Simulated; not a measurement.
# B4La2C4, a composed functional: a self-consistent calculation at fixed positions

Program: an electronic-structure code (development build), plane waves with its own PAW datasets. The cell is a known structure type with other elements put in, then strained and with its atoms displaced. It was generated, and needn't be a real material.

## Input

Lengths are in Å, energies in eV and positions fractional. Keys for the starting density, mixing and convergence are left out.

```yaml
crystal:
  lattice:
    - [5.659619, 0.02983, -0.074823]
    - [0.02983, 5.533318, 0.047844]
    - [-0.049198, 0.031458, 3.678483]
  atoms:
    - { symbol: B, position: [0.387831, 0.866231, 0.498529] }
    - { symbol: B, position: [0.146479, 0.379356, 0.523747] }
    - { symbol: B, position: [0.631251, 0.135765, 0.467682] }
    - { symbol: B, position: [0.865575, 0.646648, 0.50366] }
    - { symbol: La, position: [0.985383, 0.015506, 0.015043] }
    - { symbol: La, position: [0.489636, 0.489762, 0.016287] }
    - { symbol: C, position: [0.157447, 0.682128, 0.517579] }
    - { symbol: C, position: [0.359354, 0.154382, 0.503916] }
    - { symbol: C, position: [0.840407, 0.338294, 0.508059] }
    - { symbol: C, position: [0.650627, 0.841777, 0.510378] }
kpoints:
  mp_grid: { grid: [3, 3, 5], shift: [0.5, 0.0, 0.0] }
magnetization:
  spin_polarized: false
scf:
  occupations: { method: fermi_dirac, width: 0.0606 }
  lower_state_search: "off"
hamiltonian:
  pseudopotentials: { kind: paw }
  xc: { exchange: r2scan, correlation: pbe }
basis:
  ecutwfc: 500
```

## Result

- Free energy: -14165.2636 eV per cell, -1416.5264 eV per atom (its zero depends on the PAW datasets)
- Energy extrapolated to zero smearing: -14165.2540 eV per cell
- Valence electrons: 50
- k-points at the start of the run: 23
- Spin: not polarised

Electrons near each atom are the smooth valence density's integral over a sphere (radii in Å: B 1.15, La 1.40, C 1.06). The spheres may overlap, only waves up to 11 Å⁻¹ are summed, and the values aren't ionic charges.

| Atom | Electrons |
|---|---|
| B 1 | 3.74 |
| B 2 | 3.23 |
| B 3 | 3.70 |
| B 4 | 3.36 |
| La 5 | 8.30 |
| La 6 | 8.34 |
| C 7 | 4.10 |
| C 8 | 4.22 |
| C 9 | 4.06 |
| C 10 | 4.33 |

Long-wave Fourier components of the smooth valence density, as its integral over the cell times exp(-iG·r), in electrons:

| h k l | d, Å | Re | Im |
|---|---|---|---|
| 1 0 0 | 5.658 | -0.91 | 0.46 |
| 0 1 0 | 5.532 | 0.54 | -0.82 |
| 1 1 0 | 3.978 | 5.09 | 1.14 |
| 1 -1 0 | 3.934 | 4.37 | 0.83 |
| 0 0 1 | 3.677 | -7.55 | -0.44 |
| 1 0 -1 | 3.122 | 0.22 | -0.56 |
| 0 1 1 | 3.087 | -0.90 | -1.43 |
| 1 0 1 | 3.046 | 1.01 | 0.40 |
| 0 1 -1 | 3.038 | -0.12 | -0.62 |
| 2 0 0 | 2.829 | 3.45 | 1.14 |
| 0 2 0 | 2.766 | 1.86 | 0.11 |
| 1 -1 -1 | 2.729 | 11.6 | 1.53 |
| 1 1 -1 | 2.709 | 10.8 | 1.10 |
| 1 1 1 | 2.692 | 10.9 | -0.67 |

This state isn't known to be the ground state.
